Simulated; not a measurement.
# HoSi2Fe2, a composed functional: a self-consistent calculation at fixed positions

Program: an electronic-structure code (development build), plane waves with its own PAW datasets. The cell is a known structure type with other elements put in, at an estimated volume. It was generated, and needn't be a real material.

## Input

Lengths are in Å, energies in eV and positions fractional. Keys for the starting density, mixing and convergence are left out.

```yaml
crystal:
  lattice:
    - [0.0, 3.93052264, 0.0]
    - [3.93052264, 0.0, 0.0]
    - [1.96526132, 1.96526132, -4.90020191]
  atoms:
    - { symbol: Ho, position: [0.0, 0.0, 0.0] }
    - { symbol: Si, position: [0.3648, 0.3648, 0.2704] }
    - { symbol: Si, position: [0.6352, 0.6352, 0.7296] }
    - { symbol: Fe, position: [0.75, 0.25, 0.5] }
    - { symbol: Fe, position: [0.25, 0.75, 0.5] }
kpoints:
  mp_grid: { grid: [5, 5, 4], shift: [0.0, 0.0, 0.0] }
magnetization:
  spin_polarized: false
scf:
  occupations: { method: fermi_dirac }
  lower_state_search: "off"
hamiltonian:
  pseudopotentials: { kind: paw }
  xc: { exchange: { slater: 0.34, rpw86: 0.66 }, correlation: lyp }
basis:
  ecutwfc: 420
```

## Result

- Free energy: -21449.2125 eV per cell, -4289.8425 eV per atom (its zero depends on the PAW datasets)
- Energy extrapolated to zero smearing: -21448.8135 eV per cell
- Valence electrons: 61
- k-points at the start of the run: 33
- Spin: not polarised

Electrons near each atom are the smooth valence density's integral over a sphere (radii in Å: Ho 1.40, Si 1.40, Fe 1.40). The spheres may overlap, only waves up to 11 Å⁻¹ are summed, and the values aren't ionic charges.

| Atom | Electrons |
|---|---|
| Ho 1 | 18.99 |
| Si 2 | 3.94 |
| Si 3 | 3.94 |
| Fe 4 | 16.23 |
| Fe 5 | 16.23 |

Long-wave Fourier components of the smooth valence density, as its integral over the cell times exp(-iG·r), in electrons:

| h k l | d, Å | Re | Im |
|---|---|---|---|
| 0 0 1 | 4.900 | -11.4 | 0.00 |
| 0 1 0 | 3.648 | 13.0 | 0.00 |
| 0 1 1 | 3.648 | 13.0 | 0.00 |
| 1 0 0 | 3.648 | 13.0 | 0.00 |
| 1 0 1 | 3.648 | 13.0 | 0.00 |
| 1 1 1 | 2.779 | -7.33 | 0.00 |
| 1 -1 0 | 2.779 | -7.33 | 0.00 |
| 0 1 2 | 2.512 | 12.9 | 0.00 |
| 0 1 -1 | 2.512 | 12.9 | 0.00 |
| 1 0 2 | 2.512 | 12.9 | 0.00 |
| 1 0 -1 | 2.512 | 12.9 | 0.00 |
| 0 0 2 | 2.450 | 30.4 | 0.00 |
| 1 1 0 | 2.417 | 31.1 | 0.00 |
| 1 1 2 | 2.417 | 31.1 | 0.00 |

This state isn't known to be the ground state.
